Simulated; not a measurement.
# O5AuTlCa2, r2SCAN: a self-consistent calculation at fixed positions

Program: an electronic-structure code (development build), plane waves with its own PAW datasets. The cell is a known structure type with other elements put in, at an estimated volume. It was generated, and needn't be a real material.

## Input

Lengths are in Å, energies in eV and positions fractional. Keys for the starting density, mixing and convergence are left out.

```yaml
crystal:
  lattice:
    - [3.731076, 0.0, 0.0]
    - [0.0, 3.731076, 0.0]
    - [0.0, 0.0, 9.245317]
  atoms:
    - { symbol: O, position: [0.5, 0.5, 0.0] }
    - { symbol: Au, position: [0.0, 0.0, 0.5] }
    - { symbol: O, position: [0.5, 0.0, 0.5] }
    - { symbol: O, position: [0.0, 0.5, 0.5] }
    - { symbol: Tl, position: [0.0, 0.0, 0.0] }
    - { symbol: O, position: [0.0, 0.0, 0.3] }
    - { symbol: O, position: [0.0, 0.0, 0.7] }
    - { symbol: Ca, position: [0.5, 0.5, 0.308] }
    - { symbol: Ca, position: [0.5, 0.5, 0.692] }
kpoints:
  mp_grid: { grid: [5, 5, 2], shift: [0.0, 0.0, 0.0] }
magnetization:
  spin_polarized: false
scf:
  occupations: { method: fermi_dirac }
  lower_state_search: "off"
hamiltonian:
  pseudopotentials: { kind: paw }
  xc: r2scan
basis:
  ecutwfc: 500
```

## Result

- Free energy: -31106.0833 eV per cell, -3456.2315 eV per atom (its zero depends on the PAW datasets)
- Energy extrapolated to zero smearing: -31106.0624 eV per cell
- Valence electrons: 82
- k-points at the start of the run: 12
- Spin: not polarised

Electrons near each atom are the smooth valence density's integral over a sphere (radii in Å: O 0.95, Au 1.40, Tl 1.40, Ca 1.40). The spheres may overlap, only waves up to 11 Å⁻¹ are summed, and the values aren't ionic charges.

| Atom | Electrons |
|---|---|
| O 1 | 5.45 |
| Au 2 | 19.82 |
| O 3 | 5.96 |
| O 4 | 5.96 |
| Tl 5 | 11.11 |
| O 6 | 5.77 |
| O 7 | 5.77 |
| Ca 8 | 8.38 |
| Ca 9 | 8.38 |

Long-wave Fourier components of the smooth valence density, as its integral over the cell times exp(-iG·r), in electrons:

| h k l | d, Å | Re | Im |
|---|---|---|---|
| 0 0 1 | 9.245 | -21.8 | 0.00 |
| 0 0 2 | 4.623 | 21.1 | 0.00 |
| 0 1 0 | 3.731 | 13.8 | 0.00 |
| 1 0 0 | 3.731 | 13.8 | 0.00 |
| 0 1 1 | 3.460 | -8.34 | 0.00 |
| 0 1 -1 | 3.460 | -8.34 | 0.00 |
| 1 0 1 | 3.460 | -8.34 | 0.00 |
| 1 0 -1 | 3.460 | -8.34 | 0.00 |
| 0 0 3 | 3.082 | 8.61 | 0.00 |
| 0 1 2 | 2.903 | 14.3 | 0.00 |
| 0 1 -2 | 2.903 | 14.3 | 0.00 |
| 1 0 2 | 2.903 | 14.3 | 0.00 |
| 1 0 -2 | 2.903 | 14.3 | 0.00 |
| 1 1 0 | 2.638 | 30.2 | 0.00 |

This state isn't known to be the ground state.
